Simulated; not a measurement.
# C2Cs2Pd, LDA +U: a self-consistent calculation at fixed positions

Program: an electronic-structure code (development build), plane waves with its own PAW datasets. The cell is a known structure type with other elements put in, at an estimated volume. It was generated, and needn't be a real material.

## Input

Lengths are in Å, energies in eV and positions fractional. Keys for the starting density, mixing and convergence are left out.

```yaml
crystal:
  lattice:
    - [5.558568, 0.0, 0.0]
    - [-2.779284, 4.813862, 0.0]
    - [0.0, 0.0, 5.162959]
  atoms:
    - { symbol: C, position: [0.0, 0.0, 0.3795] }
    - { symbol: C, position: [0.0, 0.0, 0.6205] }
    - { symbol: Cs, position: [0.3333, 0.6667, 0.2683] }
    - { symbol: Cs, position: [0.6667, 0.3333, 0.7317] }
    - { symbol: Pd, position: [0.0, 0.0, 0.0] }
kpoints:
  mp_grid: { grid: [4, 4, 4], shift: [0.0, 0.0, 0.5] }
magnetization:
  spin_polarized: false
scf:
  occupations: { method: fermi_dirac, width: 0.0333 }
  lower_state_search: "off"
hamiltonian:
  pseudopotentials: { kind: paw }
  xc: lda
  hubbard:
    projectors: all-electron-ortho-atomic
    sites: [{ species: C, l: p, u_eff: 3.76 }]
basis:
  ecutwfc: 420
```

## Result

- Free energy: -18334.8296 eV per cell, -3666.9659 eV per atom (its zero depends on the PAW datasets)
- Energy extrapolated to zero smearing: -18334.8296 eV per cell
- Valence electrons: 44
- k-points at the start of the run: 20
- Spin: not polarised

Electrons near each atom are the smooth valence density's integral over a sphere (radii in Å: C 1.06, Cs 1.40, Pd 1.40). The spheres may overlap, only waves up to 11 Å⁻¹ are summed, and the values aren't ionic charges.

| Atom | Electrons |
|---|---|
| C 1 | 4.35 |
| C 2 | 4.35 |
| Cs 3 | 6.68 |
| Cs 4 | 6.68 |
| Pd 5 | 17.66 |

Eigenvalues of the Hubbard occupation matrices (for one spin):

- C 1 2p: 0.52 0.52 0.74
- C 2 2p: 0.52 0.52 0.74

Long-wave Fourier components of the smooth valence density, as its integral over the cell times exp(-iG·r), in electrons:

| h k l | d, Å | Re | Im |
|---|---|---|---|
| 0 0 1 | 5.163 | 9.17 | 0.00 |
| 1 0 0 | 4.814 | 16.2 | 0.00 |
| 0 1 0 | 4.814 | 16.2 | 0.00 |
| 1 -1 0 | 4.814 | 16.2 | 0.00 |
| 1 0 1 | 3.521 | 2.66 | 0.00 |
| 1 0 -1 | 3.521 | 16.4 | 0.00 |
| 0 1 1 | 3.521 | 16.4 | 0.00 |
| 0 1 -1 | 3.521 | 2.66 | 0.00 |
| 1 -1 1 | 3.521 | 16.4 | 0.00 |
| 1 -1 -1 | 3.521 | 2.66 | 0.00 |
| 1 1 0 | 2.779 | 20.0 | 0.00 |
| 2 -1 0 | 2.779 | 20.0 | 0.00 |
| 1 -2 0 | 2.779 | 20.0 | 0.00 |
| 0 0 2 | 2.582 | 6.45 | 0.00 |

This state isn't known to be the ground state.
